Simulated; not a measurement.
# Sm2Cd2, PBE +U: a self-consistent calculation at fixed positions

Program: an electronic-structure code (development build), plane waves with its own PAW datasets. The cell matches entry 1524195 of the Crystallography Open Database, at 1.049 times its volume per atom.

## Input

Lengths are in Å, energies in eV and positions fractional. Keys for the starting density, mixing and convergence are left out.

```yaml
crystal:
  lattice:
    - [3.86099541, 0.0, 3.86099541]
    - [0.0, 3.86099541, 0.0]
    - [3.86099541, 0.0, -3.86099541]
  atoms:
    - { symbol: Sm, position: [0.0, 0.5, 0.5], spin: 5.0 }
    - { symbol: Sm, position: [0.5, 0.5, 0.0], spin: -5.0 }
    - { symbol: Cd, position: [0.0, 0.0, 0.0], spin: 0.0 }
    - { symbol: Cd, position: [0.5, 0.0, 0.5], spin: 0.0 }
kpoints:
  mp_grid: { grid: [4, 5, 4], shift: [0.0, 0.5, 0.0] }
magnetization:
  spin_polarized: true
scf:
  occupations: { method: fermi_dirac }
hamiltonian:
  pseudopotentials: { kind: paw }
  xc: pbe
  hubbard:
    projectors: all-electron-ortho-atomic
    sites: [{ species: Sm, l: f, u: 4.46, j: 0.81 }]
basis:
  ecutwfc: 420
```

## Result

- Free energy: -32998.5780 eV per cell, -8249.6445 eV per atom (its zero depends on the PAW datasets)
- Energy extrapolated to zero smearing: -32998.5155 eV per cell
- Valence electrons: 72
- k-points at the start of the run: 42 (the crystal's symmetry wasn't imposed)
- Spin: collinear
- Total spin moment of the cell: about 0.0 μB

Electrons near each atom are the smooth valence density's integral over a sphere (radii in Å: Sm 1.40, Cd 1.40). The spheres may overlap, only waves up to 11 Å⁻¹ are summed, and the values aren't ionic charges. The spin moments are the program's own, from other spheres that don't overlap.

| Atom | Electrons | Spin moment, μB |
|---|---|---|
| Sm 1 | 13.78 | 5.88 |
| Sm 2 | 13.78 | -5.88 |
| Cd 3 | 18.78 | 0.00 |
| Cd 4 | 18.78 | 0.00 |

Long-wave Fourier components of the smooth valence density, as its integral over the cell times exp(-iG·r), in electrons:

| h k l | d, Å | Re | Im |
|---|---|---|---|
| 0 1 0 | 3.861 | 9.64 | 0.00 |
| 1 0 1 | 3.861 | 9.65 | 0.00 |
| 1 0 -1 | 3.861 | 9.64 | 0.00 |
| 0 0 2 | 2.730 | 41.1 | 0.00 |
| 1 1 1 | 2.730 | 41.0 | 0.00 |
| 1 1 -1 | 2.730 | 41.1 | 0.00 |
| 1 -1 1 | 2.730 | 41.0 | 0.00 |
| 1 -1 -1 | 2.730 | 41.1 | 0.00 |
| 2 0 0 | 2.730 | 41.1 | 0.00 |
| 0 1 2 | 2.229 | 8.15 | 0.00 |
| 0 1 -2 | 2.229 | 8.15 | 0.00 |
| 2 1 0 | 2.229 | 8.15 | 0.00 |
| 2 -1 0 | 2.229 | 8.15 | 0.00 |
| 0 2 0 | 1.931 | 27.4 | 0.00 |

This state isn't known to be the ground state. An open f shell has many self-consistent states, and a run often ends in a higher one.
